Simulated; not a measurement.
# HoTl, ωPBEh: a self-consistent calculation at fixed positions

Program: an electronic-structure code (development build), plane waves with its own PAW datasets. The cell is a known structure type with other elements put in, at an estimated volume. It was generated, and needn't be a real material.

## Input

Lengths are in Å, energies in eV and positions fractional. Keys for the starting density, mixing and convergence are left out.

```yaml
crystal:
  lattice:
    - [3.959651, 0.0, 0.0]
    - [0.0, 3.959651, 0.0]
    - [0.0, 0.0, 3.959651]
  atoms:
    - { symbol: Ho, position: [0.5, 0.5, 0.5] }
    - { symbol: Tl, position: [0.0, 0.0, 0.0] }
kpoints:
  mp_grid: { grid: [3, 3, 3], shift: [0, 0, 0] }
magnetization:
  spin_polarized: false
scf:
  occupations: { method: fermi_dirac }
hamiltonian:
  pseudopotentials: { kind: paw }
  xc: wpbeh
basis:
  ecutwfc: 420
```

## Result

The hybrid ran on the mesh above. Its free energy and density were then corrected to a 5×5×5 mesh, by adding the change that a PBE run showed between the two meshes.

- Free energy: -22743.8877 eV per cell, -11371.9438 eV per atom (its zero depends on the PAW datasets)
- Valence electrons: 34
- Spin: not polarised

Electrons near each atom are the smooth valence density's integral over a sphere (radii in Å: Ho 1.40, Tl 1.40). The spheres may overlap, only waves up to 11 Å⁻¹ are summed, and the values aren't ionic charges.

| Atom | Electrons |
|---|---|
| Ho 1 | 18.66 |
| Tl 2 | 11.34 |

Long-wave Fourier components of the smooth valence density, as its integral over the cell times exp(-iG·r), in electrons:

| h k l | d, Å | Re | Im |
|---|---|---|---|
| 0 0 1 | 3.960 | -6.80 | 0.00 |
| 0 1 0 | 3.960 | -6.80 | 0.00 |
| 1 0 0 | 3.960 | -6.80 | 0.00 |
| 0 1 1 | 2.800 | 19.2 | 0.00 |
| 0 1 -1 | 2.800 | 19.1 | 0.00 |
| 1 0 1 | 2.800 | 19.1 | 0.00 |
| 1 0 -1 | 2.800 | 19.2 | 0.00 |
| 1 1 0 | 2.800 | 19.2 | 0.00 |
| 1 -1 0 | 2.800 | 19.1 | 0.00 |
| 1 1 1 | 2.286 | -6.20 | 0.00 |
| 1 1 -1 | 2.286 | -6.20 | 0.00 |
| 1 -1 1 | 2.286 | -6.16 | 0.00 |
| 1 -1 -1 | 2.286 | -6.20 | 0.00 |
| 0 0 2 | 1.980 | 13.0 | 0.00 |

A later search on this cell and these settings reached a lower state, so the state above isn't the ground state.
